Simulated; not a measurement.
# NH3, r2SCAN0: a self-consistent calculation at fixed positions

Program: an electronic-structure code (development build), plane waves with its own PAW datasets. The system is an isolated atom, molecule or cluster in a periodic box.

## Input

Lengths are in Å, energies in eV and positions fractional. Keys for the starting density, mixing and convergence are left out.

```yaml
crystal:
  lattice:
    - [8.724455, 0.0, 0.0]
    - [0.0, 8.684116, 0.0]
    - [0.0, 0.0, 8.138379]
  atoms:
    - { symbol: "N", position: [0.543501284, 0.504879236, 0.451354003] }
    - { symbol: H, position: [0.421033737, 0.496186781, 0.462551889] }
    - { symbol: H, position: [0.578966263, 0.422989511, 0.466031163] }
    - { symbol: H, position: [0.572538434, 0.577010489, 0.548645997] }
kpoints:
  mp_grid: { grid: [1, 1, 1], shift: [0, 0, 0] }
magnetization:
  spin_polarized: false
scf:
  occupations: { method: fermi_dirac, width: 0.0257 }
hamiltonian:
  pseudopotentials: { kind: paw }
  xc: r2scan0
basis:
  ecutwfc: 500
```

## Result

- Free energy: -431.4289 eV per cell, -107.8572 eV per atom (its zero depends on the PAW datasets)
- Valence electrons: 8
- k-points at the start of the run: 1
- Spin: not polarised

Electrons near each atom are the smooth valence density's integral over a sphere (radii in Å: N 1.02, H 0.66). The spheres may overlap, only waves up to 11 Å⁻¹ are summed, and the values aren't ionic charges.

| Atom | Electrons |
|---|---|
| N 1 | 5.63 |
| H 2 | 0.87 |
| H 3 | 1.54 |
| H 4 | 0.92 |

Long-wave Fourier components of the smooth valence density, as its integral over the cell times exp(-iG·r), in electrons:

| h k l | d, Å | Re | Im |
|---|---|---|---|
| 1 0 0 | 8.725 | -7.15 | 1.77 |
| 0 1 0 | 8.684 | -7.42 | 0.18 |
| 0 0 1 | 8.138 | -7.15 | -1.74 |
| 1 1 0 | 6.155 | 6.58 | -1.78 |
| 1 -1 0 | 6.155 | 6.71 | -1.45 |
| 1 0 1 | 5.951 | 6.75 | -0.01 |
| 1 0 -1 | 5.951 | 6.05 | -3.14 |
| 0 1 1 | 5.938 | 6.58 | 1.50 |
| 0 1 -1 | 5.938 | 6.71 | -1.79 |
| 1 1 1 | 4.909 | -6.18 | 0.04 |
| 1 1 -1 | 4.909 | -5.64 | 3.09 |
| 1 -1 1 | 4.909 | -6.39 | -0.14 |
| 1 -1 -1 | 4.909 | -5.63 | 2.75 |
| 2 0 0 | 4.362 | 5.05 | -2.88 |

This state isn't known to be the ground state.
